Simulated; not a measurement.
# NdO6C3H3, PBE: a self-consistent calculation at fixed positions

Program: an electronic-structure code (development build), plane waves with its own PAW datasets. The cell is strained, with displaced atoms. It was generated, and needn't be a real material.

## Input

Lengths are in Å, energies in eV and positions fractional. Keys for the starting density, mixing and convergence are left out.

```yaml
crystal:
  lattice:
    - [5.302292, 3.061491, 1.35534]
    - [-5.302577, 3.062135, 1.354999]
    - [0.000415, -6.125131, 1.358567]
  atoms:
    - { symbol: Nd, position: [0.802509, 0.796576, 0.795274] }
    - { symbol: O, position: [0.214669, 0.219643, 0.46633] }
    - { symbol: O, position: [0.46107, 0.214737, 0.208793] }
    - { symbol: O, position: [0.24093, 0.483298, 0.240182] }
    - { symbol: O, position: [0.911358, 0.515695, 0.928176] }
    - { symbol: O, position: [0.91691, 0.908555, 0.511751] }
    - { symbol: O, position: [0.534296, 0.915774, 0.92683] }
    - { symbol: C, position: [0.175972, 0.637108, 0.17149] }
    - { symbol: C, position: [0.168458, 0.172476, 0.638414] }
    - { symbol: C, position: [0.618279, 0.165743, 0.165173] }
    - { symbol: H, position: [0.425471, 0.927909, 0.425481] }
    - { symbol: H, position: [0.432082, 0.437868, 0.956678] }
    - { symbol: H, position: [0.924515, 0.4067, 0.423895] }
kpoints:
  mp_grid: { grid: [5, 5, 5], shift: [0.0, 0.0, 0.0] }
magnetization:
  spin_polarized: false
scf:
  occupations: { method: fermi_dirac }
  lower_state_search: "off"
hamiltonian:
  pseudopotentials: { kind: paw }
  xc: pbe
basis:
  ecutwfc: 420
```

## Result

- Free energy: -11536.5758 eV per cell, -887.4289 eV per atom (its zero depends on the PAW datasets)
- Energy extrapolated to zero smearing: -11536.2603 eV per cell
- Valence electrons: 65
- k-points at the start of the run: 63
- Spin: not polarised

Electrons near each atom are the smooth valence density's integral over a sphere (radii in Å: Nd 1.40, O 0.95, C 1.06, H 0.66). The spheres may overlap, only waves up to 11 Å⁻¹ are summed, and the values aren't ionic charges.

| Atom | Electrons |
|---|---|
| Nd 1 | 11.41 |
| O 2 | 5.86 |
| O 3 | 6.00 |
| O 4 | 5.86 |
| O 5 | 6.07 |
| O 6 | 6.08 |
| O 7 | 5.96 |
| C 8 | 5.58 |
| C 9 | 5.50 |
| C 10 | 5.59 |
| H 11 | 0.88 |
| H 12 | 0.77 |
| H 13 | 0.83 |

Long-wave Fourier components of the smooth valence density, as the integral over the cell of the density times exp(-iG·r), in electrons:

| h k l | d, Å | Re | Im |
|---|---|---|---|
| 0 1 -1 | 5.304 | 8.89 | -0.36 |
| 1 0 -1 | 5.303 | 8.62 | -0.03 |
| 1 -1 0 | 5.302 | 9.67 | -0.05 |
| 0 0 1 | 3.721 | 3.16 | -1.28 |
| 1 0 0 | 3.720 | 2.67 | -0.28 |
| 0 1 0 | 3.720 | 3.09 | 0.34 |
| 1 1 -2 | 3.062 | -7.24 | -2.16 |
| 1 -2 1 | 3.062 | -5.17 | -0.12 |
| 2 -1 -1 | 3.061 | -7.35 | 0.27 |
| 1 -1 1 | 3.046 | -14.3 | 7.85 |
| 1 -1 -1 | 3.046 | -14.7 | -9.26 |
| 1 1 -1 | 3.045 | -14.6 | 8.54 |
| 0 2 -2 | 2.652 | 15.4 | 0.50 |
| 2 0 -2 | 2.652 | 14.7 | 0.56 |

This state isn't known to be the ground state. Spin polarisation was switched off, and a magnetic state may lie much lower.
